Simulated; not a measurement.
# Rh, PBE with spin-orbit coupling: a self-consistent calculation at fixed positions

Program: an electronic-structure code (development build), plane waves with its own PAW datasets. The cell is a known structure type with other elements put in, then strained and with its atoms displaced. It was generated, and needn't be a real material.

## Input

Lengths are in Å, energies in eV and positions fractional. Keys for the starting density, mixing and convergence are left out.

```yaml
crystal:
  lattice:
    - [0.008962, 1.813995, 1.815744]
    - [1.812492, 0.005061, 1.819645]
    - [1.8089, 1.814304, 0.008654]
  atoms:
    - { symbol: Rh, position: [0.980491, 0.009979, 0.019746] }
kpoints:
  mp_grid: { grid: [8, 8, 8], shift: [0.0, 0.0, 0.0] }
magnetization:
  noncollinear: true
  spin_orbit: true
scf:
  occupations: { method: fermi_dirac }
hamiltonian:
  pseudopotentials: { kind: paw_fr }
  xc: pbe
basis:
  ecutwfc: 420
```

## Result

- Free energy: -6404.2977 eV per cell, -6404.2977 eV per atom (its zero depends on the PAW datasets)
- Energy extrapolated to zero smearing: -6404.2744 eV per cell
- Valence electrons: 17
- k-points at the start of the run: 260
- Spin: spinor wavefunctions, with every site's spin moment under 0.01 μB

Electrons near each atom are the smooth valence density's integral over a sphere (radii in Å: Rh 1.40). The spheres may overlap, only waves up to 11 Å⁻¹ are summed, and the values aren't ionic charges.

| Atom | Electrons |
|---|---|
| Rh 1 | 16.97 |

Long-wave Fourier components of the smooth valence density, as its integral over the cell times exp(-iG·r), in electrons:

| h k l | d, Å | Re | Im |
|---|---|---|---|
| 1 1 1 | 2.099 | 7.12 | -0.46 |
| 0 1 0 | 2.091 | 7.08 | -0.45 |
| 0 0 1 | 2.086 | 7.01 | -0.88 |
| 1 0 0 | 2.085 | 7.01 | 0.86 |
| 1 1 0 | 1.813 | 5.64 | 0.34 |
| 1 0 1 | 1.812 | 5.64 | -0.01 |
| 0 1 1 | 1.806 | 5.51 | -1.04 |
| 1 2 1 | 1.284 | 2.39 | -0.30 |
| 2 1 1 | 1.283 | 2.40 | 0.14 |
| 1 1 2 | 1.281 | 2.35 | -0.45 |
| 0 1 -1 | 1.280 | 2.38 | 0.15 |
| 1 -1 0 | 1.277 | 2.33 | 0.44 |
| 1 0 -1 | 1.275 | 2.29 | 0.57 |
| 2 2 1 | 1.096 | 1.28 | -0.01 |

This state isn't known to be the ground state.
